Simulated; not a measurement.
# Mn2Sb2, PBE: a self-consistent calculation at fixed positions

Program: an electronic-structure code (development build), plane waves with its own PAW datasets. The cell is a known structure type with other elements put in, at an estimated volume. It was generated, and needn't be a real material.

## Input

Lengths are in Å, energies in eV and positions fractional. Keys for the starting density, mixing and convergence are left out.

```yaml
crystal:
  lattice:
    - [2.82860332, 2.82860332, 0.0]
    - [-2.82860332, 2.82860332, 0.0]
    - [0.0, 0.0, 5.65720664]
  atoms:
    - { symbol: Mn, position: [0.0, 0.0, 0.0], spin: 4.0 }
    - { symbol: Mn, position: [0.5, 0.5, 0.5], spin: 4.0 }
    - { symbol: Sb, position: [0.0, 0.0, 0.5] }
    - { symbol: Sb, position: [0.5, 0.5, 0.0] }
kpoints:
  mp_grid: { grid: [5, 5, 3], shift: [0.0, 0.0, 0.0] }
magnetization:
  spin_polarized: true
scf:
  occupations: { method: fermi_dirac }
hamiltonian:
  pseudopotentials: { kind: paw }
  xc: pbe
basis:
  ecutwfc: 420
```

## Result

- Free energy: -20766.0312 eV per cell, -5191.5078 eV per atom (its zero depends on the PAW datasets)
- Energy extrapolated to zero smearing: -20765.9997 eV per cell
- Valence electrons: 60
- k-points at the start of the run: 12
- Spin: collinear
- Total spin moment of the cell: about 7.7 μB

Electrons near each atom are the smooth valence density's integral over a sphere (radii in Å: Mn 1.40, Sb 1.40). The spheres may overlap, only waves up to 11 Å⁻¹ are summed, and the values aren't ionic charges. The spin moments are the program's own, from other spheres that don't overlap.

| Atom | Electrons | Spin moment, μB |
|---|---|---|
| Mn 1 | 14.05 | 3.84 |
| Mn 2 | 14.05 | 3.84 |
| Sb 3 | 13.16 | -0.12 |
| Sb 4 | 13.16 | -0.12 |

Long-wave Fourier components of the smooth valence density, as its integral over the cell times exp(-iG·r), in electrons:

| h k l | d, Å | Re | Im |
|---|---|---|---|
| 0 1 1 | 3.266 | 2.70 | 0.00 |
| 0 1 -1 | 3.266 | 2.70 | 0.00 |
| 1 0 1 | 3.266 | 2.70 | 0.00 |
| 1 0 -1 | 3.266 | 2.70 | 0.00 |
| 0 0 2 | 2.829 | 36.7 | 0.00 |
| 1 1 0 | 2.829 | 36.7 | 0.00 |
| 1 -1 0 | 2.829 | 36.7 | 0.00 |
| 0 2 0 | 2.000 | 26.7 | 0.00 |
| 1 1 2 | 2.000 | 26.8 | 0.00 |
| 1 1 -2 | 2.000 | 26.8 | 0.00 |
| 1 -1 2 | 2.000 | 26.8 | 0.00 |
| 1 -1 -2 | 2.000 | 26.8 | 0.00 |
| 2 0 0 | 2.000 | 26.7 | 0.00 |
| 0 1 3 | 1.706 | 3.17 | 0.00 |

This state isn't known to be the ground state.
